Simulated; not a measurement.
# Ga8Ge2Li2Cu4, PBEsol: a self-consistent calculation at fixed positions

Program: an electronic-structure code (development build), plane waves with its own PAW datasets. The cell is a stack of two films. It was generated, and needn't be a real material.

## Input

Lengths are in Å, energies in eV and positions fractional. Keys for the starting density, mixing and convergence are left out.

```yaml
crystal:
  lattice:
    - [4.214067, 0.033274, -0.072629]
    - [0.377431, -7.109572, 0.042814]
    - [-0.159918, -0.067456, 9.95275]
  atoms:
    - { symbol: Ga, position: [0.72653, 0.837184, 0.293717] }
    - { symbol: Ga, position: [0.730974, 0.362354, 0.058541] }
    - { symbol: Ge, position: [0.765569, 0.423658, 0.287334] }
    - { symbol: Ge, position: [0.672349, 0.929155, 0.047993] }
    - { symbol: Li, position: [0.209583, 0.634812, 0.158601] }
    - { symbol: Li, position: [0.235321, 0.182064, 0.169736] }
    - { symbol: Cu, position: [0.514096, 0.069246, 0.668743] }
    - { symbol: Cu, position: [0.449522, 0.445435, 0.566917] }
    - { symbol: Cu, position: [0.159822, 0.901889, 0.926709] }
    - { symbol: Cu, position: [0.999851, 0.76315, 0.618783] }
    - { symbol: Ga, position: [0.881196, 0.200706, 0.429402] }
    - { symbol: Ga, position: [0.056858, 0.365223, 0.800403] }
    - { symbol: Ga, position: [0.490654, 0.640958, 0.945329] }
    - { symbol: Ga, position: [0.724204, 0.576662, 0.725153] }
    - { symbol: Ga, position: [0.819413, 0.136045, 0.896457] }
    - { symbol: Ga, position: [0.188288, 0.964164, 0.503733] }
kpoints:
  mp_grid: { grid: [4, 3, 2], shift: [0.5, 0.0, 0.0] }
magnetization:
  spin_polarized: false
scf:
  occupations: { method: methfessel_paxton, width: 0.0148 }
  lower_state_search: "off"
hamiltonian:
  pseudopotentials: { kind: paw }
  xc: pbesol
basis:
  ecutwfc: 420
```

## Result

- Free energy: -65204.8907 eV per cell, -4075.3057 eV per atom (its zero depends on the PAW datasets)
- Energy extrapolated to zero smearing: -65204.8908 eV per cell
- Valence electrons: 214
- k-points at the start of the run: 12
- Spin: not polarised

Electrons near each atom are the smooth valence density's integral over a sphere (radii in Å: Ga 1.40, Ge 1.40, Li 1.40, Cu 1.40). The spheres may overlap, only waves up to 11 Å⁻¹ are summed, and the values aren't ionic charges.

| Atom | Electrons |
|---|---|
| Ga 1 | 11.78 |
| Ga 2 | 12.30 |
| Ge 3 | 13.15 |
| Ge 4 | 13.29 |
| Li 5 | 2.67 |
| Li 6 | 2.60 |
| Cu 7 | 18.32 |
| Cu 8 | 18.32 |
| Cu 9 | 18.80 |
| Cu 10 | 18.82 |
| Ga 11 | 12.32 |
| Ga 12 | 12.26 |
| Ga 13 | 12.27 |
| Ga 14 | 12.70 |
| Ga 15 | 12.74 |
| Ga 16 | 12.56 |

Long-wave Fourier components of the smooth valence density, as its integral over the cell times exp(-iG·r), in electrons:

| h k l | d, Å | Re | Im |
|---|---|---|---|
| 0 0 1 | 9.948 | -2.22 | 37.0 |
| 0 1 0 | 7.112 | 10.6 | 3.09 |
| 0 1 1 | 5.823 | 1.96 | 8.80 |
| 0 1 -1 | 5.749 | 12.4 | 3.20 |
| 0 0 2 | 4.974 | 20.0 | -8.82 |
| 1 0 0 | 4.208 | 0.87 | 33.6 |
| 0 1 2 | 4.102 | 31.4 | 13.3 |
| 0 1 -2 | 4.051 | 11.1 | -4.58 |
| 1 0 -1 | 3.924 | -23.0 | 10.7 |
| 1 0 1 | 3.829 | 19.8 | 10.3 |
| 1 1 0 | 3.696 | 27.6 | -9.30 |
| 0 2 0 | 3.556 | 19.0 | 27.8 |
| 1 -1 0 | 3.552 | -2.24 | -18.3 |
| 1 1 -1 | 3.491 | 17.8 | -17.5 |

This state isn't known to be the ground state.
